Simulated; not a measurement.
# Ti16C8S8, RPBE: a self-consistent calculation at fixed positions

Program: an electronic-structure code (development build), plane waves with its own PAW datasets. The cell is strained, with displaced atoms. It was generated, and needn't be a real material.

## Input

Lengths are in Å, energies in eV and positions fractional. Keys for the starting density, mixing and convergence are left out.

```yaml
crystal:
  lattice:
    - [4.632579, 2.679112, 0.083593]
    - [-3.103446, 5.384308, 0.100038]
    - [1.599, 2.92097, 11.285658]
  atoms:
    - { symbol: Ti, position: [0.116758, 0.220312, 0.09762] }
    - { symbol: Ti, position: [0.090807, 0.738884, 0.09498] }
    - { symbol: Ti, position: [0.606145, 0.978919, 0.09601] }
    - { symbol: Ti, position: [0.621323, 0.478179, 0.10078] }
    - { symbol: Ti, position: [0.003214, 0.348721, 0.600792] }
    - { symbol: Ti, position: [0.048538, 0.859363, 0.580267] }
    - { symbol: Ti, position: [0.548668, 0.589805, 0.599202] }
    - { symbol: Ti, position: [0.531596, 0.09468, 0.59528] }
    - { symbol: Ti, position: [0.436615, 0.900985, 0.395113] }
    - { symbol: Ti, position: [0.467405, 0.398116, 0.386008] }
    - { symbol: Ti, position: [0.957307, 0.159106, 0.401354] }
    - { symbol: Ti, position: [0.97687, 0.662799, 0.39407] }
    - { symbol: Ti, position: [0.383149, 0.53569, 0.905088] }
    - { symbol: Ti, position: [0.398918, 0.023796, 0.904473] }
    - { symbol: Ti, position: [0.896262, 0.240332, 0.905549] }
    - { symbol: Ti, position: [0.876291, 0.784881, 0.905382] }
    - { symbol: C, position: [0.004071, 0.985647, 0.001105] }
    - { symbol: C, position: [0.99845, 0.482345, 0.003543] }
    - { symbol: C, position: [0.500097, 0.775441, 0.989565] }
    - { symbol: C, position: [0.515624, 0.235645, 0.002727] }
    - { symbol: C, position: [0.247382, 0.650088, 0.500191] }
    - { symbol: C, position: [0.252109, 0.136188, 0.492292] }
    - { symbol: C, position: [0.744885, 0.880832, 0.498099] }
    - { symbol: C, position: [0.785784, 0.391548, 0.486352] }
    - { symbol: S, position: [0.199915, 0.438983, 0.257194] }
    - { symbol: S, position: [0.219163, 0.958194, 0.268367] }
    - { symbol: S, position: [0.713661, 0.190035, 0.247821] }
    - { symbol: S, position: [0.700187, 0.682724, 0.254138] }
    - { symbol: S, position: [0.2938, 0.337211, 0.732009] }
    - { symbol: S, position: [0.278774, 0.807531, 0.764881] }
    - { symbol: S, position: [0.826273, 0.084048, 0.755518] }
    - { symbol: S, position: [0.794515, 0.579181, 0.751447] }
kpoints:
  mp_grid: { grid: [4, 3, 2], shift: [0.5, 0.0, 0.5] }
magnetization:
  spin_polarized: false
scf:
  occupations: { method: fermi_dirac, width: 0.0142 }
  lower_state_search: "off"
hamiltonian:
  pseudopotentials: { kind: paw }
  xc: rpbe
basis:
  ecutwfc: 420
```

## Result

- Free energy: -49356.5577 eV per cell, -1542.3924 eV per atom (its zero depends on the PAW datasets)
- Energy extrapolated to zero smearing: -49356.5547 eV per cell
- Valence electrons: 272
- k-points at the start of the run: 12
- Spin: not polarised

Electrons near each atom are the smooth valence density's integral over a sphere (radii in Å: Ti 1.40, C 1.06, S 1.32). The spheres may overlap, only waves up to 11 Å⁻¹ are summed, and the values aren't ionic charges.

| Atom | Electrons |
|---|---|
| Ti 1 | 11.55 |
| Ti 2 | 11.65 |
| Ti 3 | 11.75 |
| Ti 4 | 11.44 |
| Ti 5 | 11.64 |
| Ti 6 | 11.80 |
| Ti 7 | 11.53 |
| Ti 8 | 11.34 |
| Ti 9 | 12.00 |
| Ti 10 | 11.59 |
| Ti 11 | 11.88 |
| Ti 12 | 11.76 |
| Ti 13 | 11.49 |
| Ti 14 | 11.81 |
| Ti 15 | 11.77 |
| Ti 16 | 11.77 |
| C 17 | 4.27 |
| C 18 | 4.03 |
| C 19 | 4.18 |
| C 20 | 4.10 |
| C 21 | 4.10 |
| C 22 | 4.08 |
| C 23 | 4.04 |
| C 24 | 4.10 |
| S 25 | 5.75 |
| S 26 | 5.90 |
| S 27 | 5.75 |
| S 28 | 5.76 |
| S 29 | 5.70 |
| S 30 | 5.67 |
| S 31 | 5.79 |
| S 32 | 5.63 |

Long-wave Fourier components of the smooth valence density, as its integral over the cell times exp(-iG·r), in electrons:

| h k l | d, Å | Re | Im |
|---|---|---|---|
| 0 0 1 | 11.211 | 0.54 | -3.90 |
| 0 1 0 | 6.127 | 5.05 | -0.17 |
| 0 1 1 | 5.802 | 2.40 | 1.19 |
| 0 0 2 | 5.605 | 44.6 | 4.68 |
| 1 0 1 | 5.240 | -3.24 | 2.88 |
| 1 0 0 | 5.168 | 2.94 | 1.12 |
| 0 1 -1 | 5.033 | 3.69 | 0.48 |
| 0 1 2 | 4.532 | 3.20 | 5.97 |
| 1 0 2 | 4.415 | 7.95 | 0.39 |
| 1 0 -1 | 4.288 | -0.17 | 1.96 |
| 1 1 1 | 4.055 | -1.75 | 4.91 |
| 1 -1 0 | 4.035 | -1.48 | -1.68 |
| 1 -1 1 | 3.914 | -2.41 | 4.38 |
| 1 1 0 | 3.871 | 3.59 | -3.73 |

This state isn't known to be the ground state.
